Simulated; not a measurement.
# Er2Te6As, a composed functional: a self-consistent calculation at fixed positions

Program: an electronic-structure code (development build), plane waves with its own PAW datasets. The cell is a crystal's, with a point defect. It was generated, and needn't be a real material.

## Input

Lengths are in Å, energies in eV and positions fractional. Keys for the starting density, mixing and convergence are left out.

```yaml
crystal:
  lattice:
    - [4.500951, 0.002897, -0.002268]
    - [2.241917, -13.279188, -0.024005]
    - [0.002269, -0.007744, -4.504048]
  atoms:
    - { symbol: Er, position: [0.36082, 0.340231, 0.207723] }
    - { symbol: Er, position: [0.675486, 0.668308, 0.731976] }
    - { symbol: Te, position: [0.17557, 0.593537, 0.280334] }
    - { symbol: Te, position: [0.802454, 0.409937, 0.722551] }
    - { symbol: Te, position: [0.906976, 0.15562, 0.239701] }
    - { symbol: Te, position: [0.097825, 0.854403, 0.759309] }
    - { symbol: Te, position: [0.433582, 0.148443, 0.739606] }
    - { symbol: Te, position: [0.548533, 0.875667, 0.296211] }
    - { symbol: As, position: [0.946861, 0.021572, 0.695909] }
kpoints:
  mp_grid: { grid: [4, 2, 4], shift: [0.5, 0.0, 0.0] }
magnetization:
  spin_polarized: false
scf:
  occupations: { method: fermi_dirac }
  lower_state_search: "off"
hamiltonian:
  pseudopotentials: { kind: paw }
  xc: { exchange: { slater: 0.2, pbe: 0.8 }, correlation: pbe }
basis:
  ecutwfc: 420
```

## Result

- Free energy: -70511.7743 eV per cell, -7834.6416 eV per atom (its zero depends on the PAW datasets)
- Energy extrapolated to zero smearing: -70511.1580 eV per cell
- Valence electrons: 155
- k-points at the start of the run: 16
- Spin: not polarised

Electrons near each atom are the smooth valence density's integral over a sphere (radii in Å: Er 1.40, Te 1.40, As 1.40). The spheres may overlap, only waves up to 11 Å⁻¹ are summed, and the values aren't ionic charges.

| Atom | Electrons |
|---|---|
| Er 1 | 19.87 |
| Er 2 | 19.86 |
| Te 3 | 14.09 |
| Te 4 | 14.08 |
| Te 5 | 14.08 |
| Te 6 | 14.26 |
| Te 7 | 14.07 |
| Te 8 | 14.02 |
| As 9 | 14.27 |

Long-wave Fourier components of the smooth valence density, as its integral over the cell times exp(-iG·r), in electrons:

| h k l | d, Å | Re | Im |
|---|---|---|---|
| 0 1 0 | 13.281 | 4.77 | -3.21 |
| 0 2 0 | 6.640 | -6.81 | -1.72 |
| 0 0 1 | 4.504 | -8.70 | 12.4 |
| 1 0 0 | 4.439 | -0.90 | 5.31 |
| 1 1 0 | 4.437 | 2.57 | 4.14 |
| 0 3 0 | 4.427 | 7.16 | -0.96 |
| 0 1 1 | 4.270 | -20.1 | 3.99 |
| 0 1 -1 | 4.261 | 12.5 | -18.1 |
| 1 -1 0 | 4.014 | 17.5 | -0.23 |
| 1 2 0 | 4.010 | 30.2 | -5.76 |
| 0 2 1 | 3.733 | 5.00 | 11.3 |
| 0 2 -1 | 3.721 | -17.6 | -2.81 |
| 1 -2 0 | 3.436 | 8.22 | 10.3 |
| 1 3 0 | 3.432 | 12.4 | 2.79 |

This state isn't known to be the ground state.
